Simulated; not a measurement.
# HSnGaCaSi4N4O2, PBE: a self-consistent calculation at fixed positions

Program: an electronic-structure code (development build), plane waves with its own PAW datasets. The cell is a stack of two films. It was generated, and needn't be a real material.

## Input

Lengths are in Å, energies in eV and positions fractional. Keys for the starting density, mixing and convergence are left out.

```yaml
crystal:
  lattice:
    - [4.832881, -0.005312, -0.002182]
    - [0.005433, -4.95766, 0.003046]
    - [-0.004232, -0.005776, 9.381016]
  atoms:
    - { symbol: H, position: [0.291134, 0.194811, 0.189663] }
    - { symbol: Sn, position: [0.783942, 0.683096, 0.057447] }
    - { symbol: Ga, position: [0.270068, 0.824161, 0.207817] }
    - { symbol: Ca, position: [0.778157, 0.223656, 0.330721] }
    - { symbol: Si, position: [0.007387, 0.441226, 0.838183] }
    - { symbol: Si, position: [0.320235, 0.974083, 0.80312] }
    - { symbol: Si, position: [0.507569, 0.463174, 0.655165] }
    - { symbol: Si, position: [0.409811, 0.987507, 0.463278] }
    - { symbol: "N", position: [0.036405, 0.128422, 0.860911] }
    - { symbol: "N", position: [0.237347, 0.627974, 0.764918] }
    - { symbol: "N", position: [0.394894, 0.161291, 0.623851] }
    - { symbol: "N", position: [0.466154, 0.618668, 0.468673] }
    - { symbol: O, position: [0.790464, 0.540256, 0.714749] }
    - { symbol: O, position: [0.53645, 0.041762, 0.91318] }
kpoints:
  mp_grid: { grid: [4, 4, 2], shift: [0.5, 0.5, 0.5] }
magnetization:
  spin_polarized: false
scf:
  occupations: { method: fermi_dirac }
  lower_state_search: "off"
hamiltonian:
  pseudopotentials: { kind: paw }
  xc: pbe
basis:
  ecutwfc: 420
```

## Result

- Free energy: -16854.7140 eV per cell, -1203.9081 eV per atom (its zero depends on the PAW datasets)
- Energy extrapolated to zero smearing: -16854.6697 eV per cell
- Valence electrons: 86
- k-points at the start of the run: 16
- Spin: not polarised

Electrons near each atom are the smooth valence density's integral over a sphere (radii in Å: H 0.66, Sn 1.40, Ga 1.40, Ca 1.40, Si 1.40, N 1.02, O 0.95). The spheres may overlap, only waves up to 11 Å⁻¹ are summed, and the values aren't ionic charges.

| Atom | Electrons |
|---|---|
| H 1 | 0.60 |
| Sn 2 | 12.10 |
| Ga 3 | 11.86 |
| Ca 4 | 8.44 |
| Si 5 | 6.35 |
| Si 6 | 6.30 |
| Si 7 | 6.25 |
| Si 8 | 4.20 |
| N 9 | 5.23 |
| N 10 | 5.32 |
| N 11 | 5.25 |
| N 12 | 4.80 |
| O 13 | 6.04 |
| O 14 | 5.81 |

Long-wave Fourier components of the smooth valence density, as its integral over the cell times exp(-iG·r), in electrons:

| h k l | d, Å | Re | Im |
|---|---|---|---|
| 0 0 1 | 9.381 | 8.17 | 2.62 |
| 0 1 0 | 4.958 | 1.43 | 10.0 |
| 1 0 0 | 4.833 | -8.06 | 0.29 |
| 0 0 2 | 4.691 | -10.8 | 0.50 |
| 0 1 1 | 4.385 | 12.5 | 3.67 |
| 0 1 -1 | 4.381 | -4.07 | 17.9 |
| 1 0 -1 | 4.298 | 8.03 | 4.82 |
| 1 0 1 | 4.295 | 10.3 | 5.07 |
| 1 1 0 | 3.464 | 0.42 | -12.6 |
| 1 -1 0 | 3.457 | -11.0 | -9.77 |
| 0 1 2 | 3.409 | 14.0 | 8.78 |
| 0 1 -2 | 3.405 | -14.2 | -6.76 |
| 1 0 -2 | 3.367 | -3.49 | 9.44 |
| 1 0 2 | 3.364 | -9.39 | 14.1 |

This state isn't known to be the ground state.
